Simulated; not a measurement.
# NiC2, PBE: a self-consistent calculation at fixed positions

Program: an electronic-structure code (development build), plane waves with its own PAW datasets. The cell is a known structure type with other elements put in, then strained and with its atoms displaced. It was generated, and needn't be a real material.

## Input

Lengths are in Å, energies in eV and positions fractional. Keys for the starting density, mixing and convergence are left out.

```yaml
crystal:
  lattice:
    - [0.027257, -1.31032, 2.252956]
    - [0.697161, -1.128588, -2.26656]
    - [3.772588, 1.16903, 2.326139]
  atoms:
    - { symbol: Ni, position: [0.920654, 0.957452, 0.990396] }
    - { symbol: C, position: [0.681847, 0.169758, 0.770905] }
    - { symbol: C, position: [0.274912, 0.684349, 0.230924] }
kpoints:
  mp_grid: { grid: [8, 8, 4], shift: [0.0, 0.5, 0.0] }
magnetization:
  spin_polarized: false
scf:
  occupations: { method: fermi_dirac }
  lower_state_search: "off"
hamiltonian:
  pseudopotentials: { kind: paw }
  xc: pbe
basis:
  ecutwfc: 420
```

## Result

- Free energy: -6332.1716 eV per cell, -2110.7239 eV per atom (its zero depends on the PAW datasets)
- Energy extrapolated to zero smearing: -6332.1397 eV per cell
- Valence electrons: 26
- k-points at the start of the run: 128
- Spin: not polarised

Electrons near each atom are the smooth valence density's integral over a sphere (radii in Å: Ni 1.38, C 1.06). The spheres may overlap, only waves up to 11 Å⁻¹ are summed, and the values aren't ionic charges.

| Atom | Electrons |
|---|---|
| Ni 1 | 20.49 |
| C 2 | 4.02 |
| C 3 | 4.02 |

Long-wave Fourier components of the smooth valence density, as its integral over the cell times exp(-iG·r), in electrons:

| h k l | d, Å | Re | Im |
|---|---|---|---|
| 0 0 1 | 4.256 | 16.0 | 0.93 |
| 1 -1 1 | 2.265 | 11.4 | 3.26 |
| 0 1 0 | 2.187 | 10.9 | 2.99 |
| 1 0 0 | 2.178 | 8.96 | 5.27 |
| 0 0 2 | 2.128 | 8.29 | 1.38 |
| 0 1 -1 | 2.125 | 8.37 | 1.04 |
| 1 -1 0 | 2.123 | 8.15 | 3.38 |
| 1 0 1 | 2.099 | 6.62 | 5.45 |
| 1 -1 2 | 1.895 | 11.3 | 2.74 |
| 1 0 -1 | 1.810 | 10.1 | 4.29 |
| 0 1 1 | 1.804 | 10.6 | 3.81 |
| 0 1 -2 | 1.705 | 8.39 | 1.09 |
| 1 0 2 | 1.682 | 7.15 | 5.13 |
| 1 -1 -1 | 1.669 | 8.02 | 1.71 |

This state isn't known to be the ground state.
